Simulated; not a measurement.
# Au2Ag2Te4, PBE: a self-consistent calculation at fixed positions

Program: an electronic-structure code (development build), plane waves with its own PAW datasets. The cell is strained, with displaced atoms. It was generated, and needn't be a real material.

## Input

Lengths are in Å, energies in eV and positions fractional. Keys for the starting density, mixing and convergence are left out.

```yaml
crystal:
  lattice:
    - [5.093561, -0.001345, 0.005172]
    - [-0.00116, 4.400012, 0.002585]
    - [0.012666, 0.004349, 7.410064]
  atoms:
    - { symbol: Au, position: [0.988772, 0.005592, 0.999844] }
    - { symbol: Au, position: [0.014192, 0.000708, 0.48079] }
    - { symbol: Ag, position: [0.516325, 0.504737, 0.0002] }
    - { symbol: Ag, position: [0.498872, 0.488436, 0.508885] }
    - { symbol: Te, position: [0.628099, 0.99833, 0.250555] }
    - { symbol: Te, position: [0.383056, 0.998804, 0.759448] }
    - { symbol: Te, position: [0.111733, 0.487671, 0.265761] }
    - { symbol: Te, position: [0.896153, 0.49346, 0.747842] }
kpoints:
  mp_grid: { grid: [4, 4, 3], shift: [0.5, 0.5, 0.0] }
magnetization:
  spin_polarized: false
scf:
  occupations: { method: fermi_dirac }
  lower_state_search: "off"
hamiltonian:
  pseudopotentials: { kind: paw }
  xc: pbe
basis:
  ecutwfc: 420
```

## Result

- Free energy: -69396.4615 eV per cell, -8674.5577 eV per atom (its zero depends on the PAW datasets)
- Energy extrapolated to zero smearing: -69396.4003 eV per cell
- Valence electrons: 140
- k-points at the start of the run: 24
- Spin: not polarised

Electrons near each atom are the smooth valence density's integral over a sphere (radii in Å: Au 1.40, Ag 1.40, Te 1.40). The spheres may overlap, only waves up to 11 Å⁻¹ are summed, and the values aren't ionic charges.

| Atom | Electrons |
|---|---|
| Au 1 | 17.96 |
| Au 2 | 17.99 |
| Ag 3 | 18.14 |
| Ag 4 | 18.17 |
| Te 5 | 14.22 |
| Te 6 | 14.16 |
| Te 7 | 14.18 |
| Te 8 | 14.15 |

Long-wave Fourier components of the smooth valence density, as its integral over the cell times exp(-iG·r), in electrons:

| h k l | d, Å | Re | Im |
|---|---|---|---|
| 0 0 1 | 7.410 | -0.65 | -1.07 |
| 1 0 0 | 5.093 | 0.78 | 1.41 |
| 0 1 0 | 4.400 | -1.01 | -2.47 |
| 1 0 1 | 4.203 | 0.17 | 1.43 |
| 1 0 -1 | 4.192 | -2.79 | 6.86 |
| 0 1 1 | 3.785 | 1.60 | -1.38 |
| 0 1 -1 | 3.781 | 2.23 | 3.69 |
| 0 0 2 | 3.705 | 12.0 | 4.90 |
| 1 -1 0 | 3.331 | 22.2 | 0.35 |
| 1 1 0 | 3.329 | 21.6 | -1.62 |
| 1 1 1 | 3.039 | 25.0 | -2.74 |
| 1 -1 1 | 3.039 | 25.6 | -1.18 |
| 1 -1 -1 | 3.037 | -24.7 | 3.50 |
| 1 1 -1 | 3.034 | -23.9 | -1.37 |

This state isn't known to be the ground state.
